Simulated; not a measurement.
# PdCoO2, PBEsol: a self-consistent calculation at fixed positions

Program: an electronic-structure code (development build), plane waves with its own PAW datasets. The cell is strained, with displaced atoms. It was generated, and needn't be a real material.

## Input

Lengths are in Å, energies in eV and positions fractional. Keys for the starting density, mixing and convergence are left out.

```yaml
crystal:
  lattice:
    - [1.374612, 2.389068, -0.033901]
    - [-1.402184, 2.404986, -0.01173]
    - [-0.037255, -1.653208, 5.781881]
  atoms:
    - { symbol: Pd, position: [0.018078, 0.982424, 0.981812], spin: 1, spin_axis: [1.0, 0.0, 0.0] }
    - { symbol: Co, position: [0.507082, 0.46226, 0.507125], spin: 3, spin_axis: [1.0, 0.0, 0.0] }
    - { symbol: O, position: [0.214539, 0.017595, 0.341353] }
    - { symbol: O, position: [0.930441, 0.877253, 0.694492] }
kpoints:
  mp_grid: { grid: [7, 7, 3], shift: [0.5, 0.5, 0.0] }
magnetization:
  noncollinear: true
  spin_orbit: false
  spin_spiral: { q: [0.125, 0.0, 0.0] }
scf:
  occupations: { method: fermi_dirac }
hamiltonian:
  pseudopotentials: { kind: paw }
  xc: pbesol
basis:
  ecutwfc: 420
```

## Result

- Free energy: -13118.0553 eV per cell, -3279.5138 eV per atom (its zero depends on the PAW datasets)
- Energy extrapolated to zero smearing: -13118.0350 eV per cell
- Valence electrons: 47
- k-points at the start of the run: 74
- Spin: spinor wavefunctions, with every site's spin moment under 0.01 μB

Electrons near each atom are the smooth valence density's integral over a sphere (radii in Å: Pd 1.40, Co 1.39, O 0.95). The spheres may overlap, only waves up to 11 Å⁻¹ are summed, and the values aren't ionic charges.

| Atom | Electrons |
|---|---|
| Pd 1 | 18.20 |
| Co 2 | 18.37 |
| O 3 | 5.77 |
| O 4 | 5.98 |

Long-wave Fourier components of the smooth valence density, as its integral over the cell times exp(-iG·r), in electrons:

| h k l | d, Å | Re | Im |
|---|---|---|---|
| 0 0 1 | 5.765 | -4.58 | 3.01 |
| 0 0 2 | 2.883 | 18.2 | 2.62 |
| 0 1 0 | 2.393 | 4.79 | 0.60 |
| 1 1 -1 | 2.380 | 4.10 | -3.73 |
| 1 0 0 | 2.360 | 2.30 | -2.54 |
| 0 1 -1 | 2.323 | 19.1 | 2.89 |
| 1 0 -1 | 2.318 | 22.2 | -3.03 |
| 1 1 0 | 2.298 | 21.0 | 1.82 |
| 1 1 -2 | 2.113 | 11.5 | 0.36 |
| 0 1 1 | 2.112 | 12.7 | 2.62 |
| 1 0 1 | 2.071 | 12.4 | 2.46 |
| 1 0 -2 | 1.988 | -8.37 | -1.58 |
| 0 1 -2 | 1.976 | -6.19 | -6.66 |
| 1 1 1 | 1.952 | -7.66 | 0.75 |

This state isn't known to be the ground state.
